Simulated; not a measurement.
# Cs4O8Li2V2, a composed functional: a self-consistent calculation at fixed positions

Program: an electronic-structure code (development build), plane waves with its own PAW datasets. The cell is strained, with displaced atoms. It was generated, and needn't be a real material.

## Input

Lengths are in Å, energies in eV and positions fractional. Keys for the starting density, mixing and convergence are left out.

```yaml
crystal:
  lattice:
    - [6.152153, -0.001748, 0.02547]
    - [3.077827, -6.177214, 0.025932]
    - [-0.034022, 0.017606, -8.227251]
  atoms:
    - { symbol: Cs, position: [0.389443, 0.209109, 0.045334] }
    - { symbol: Cs, position: [0.590368, 0.790931, 0.549778] }
    - { symbol: O, position: [0.361735, 0.273701, 0.410507] }
    - { symbol: O, position: [0.641651, 0.730228, 0.911432] }
    - { symbol: O, position: [0.097952, 0.338183, 0.721281] }
    - { symbol: O, position: [0.898511, 0.675167, 0.210049] }
    - { symbol: O, position: [0.583194, 0.314585, 0.707032] }
    - { symbol: O, position: [0.422108, 0.679349, 0.213594] }
    - { symbol: Li, position: [0.795345, 0.388849, 0.81936] }
    - { symbol: Li, position: [0.1896, 0.605171, 0.32045] }
    - { symbol: Cs, position: [0.933105, 0.136323, 0.402925] }
    - { symbol: Cs, position: [0.065303, 0.857555, 0.909642] }
    - { symbol: O, position: [0.151545, 0.682377, 0.557596] }
    - { symbol: O, position: [0.831202, 0.324003, 0.059705] }
    - { symbol: V, position: [0.297712, 0.394568, 0.603228] }
    - { symbol: V, position: [0.711719, 0.598872, 0.113942] }
kpoints:
  mp_grid: { grid: [3, 3, 3], shift: [0.0, 0.5, 0.5] }
magnetization:
  spin_polarized: false
scf:
  occupations: { method: fermi_dirac, width: 0.0117 }
  lower_state_search: "off"
hamiltonian:
  pseudopotentials: { kind: paw }
  xc: { exchange: b88, correlation: pbe }
basis:
  ecutwfc: 420
```

## Result

- Free energy: -33587.0442 eV per cell, -2099.1903 eV per atom (its zero depends on the PAW datasets)
- Energy extrapolated to zero smearing: -33587.0442 eV per cell
- Valence electrons: 116
- k-points at the start of the run: 14
- Spin: not polarised

Electrons near each atom are the smooth valence density's integral over a sphere (radii in Å: Cs 1.40, O 0.95, Li 1.40, V 1.40). The spheres may overlap, only waves up to 11 Å⁻¹ are summed, and the values aren't ionic charges.

| Atom | Electrons |
|---|---|
| Cs 1 | 6.71 |
| Cs 2 | 6.71 |
| O 3 | 5.65 |
| O 4 | 5.59 |
| O 5 | 5.66 |
| O 6 | 5.75 |
| O 7 | 5.64 |
| O 8 | 5.62 |
| Li 9 | 3.62 |
| Li 10 | 3.60 |
| Cs 11 | 6.71 |
| Cs 12 | 6.71 |
| O 13 | 5.63 |
| O 14 | 5.67 |
| V 15 | 14.06 |
| V 16 | 14.25 |

Long-wave Fourier components of the smooth valence density, as its integral over the cell times exp(-iG·r), in electrons:

| h k l | d, Å | Re | Im |
|---|---|---|---|
| 0 0 1 | 8.227 | -0.10 | -0.71 |
| 0 1 0 | 6.176 | -26.9 | 0.03 |
| 1 1 0 | 5.508 | -7.57 | 0.54 |
| 1 0 0 | 5.506 | -4.88 | 0.33 |
| 0 1 -1 | 4.949 | -12.2 | 9.38 |
| 0 1 1 | 4.929 | 12.2 | 10.2 |
| 1 1 -1 | 4.597 | 9.09 | -22.0 |
| 1 0 -1 | 4.587 | -8.02 | 23.5 |
| 1 0 1 | 4.564 | 9.96 | 23.0 |
| 1 1 1 | 4.557 | -10.4 | -22.4 |
| 0 0 2 | 4.114 | 6.57 | -19.3 |
| 0 1 -2 | 3.430 | 6.55 | -20.9 |
| 1 2 0 | 3.423 | 17.7 | -0.29 |
| 1 -1 0 | 3.421 | 14.4 | -1.26 |

This state isn't known to be the ground state.
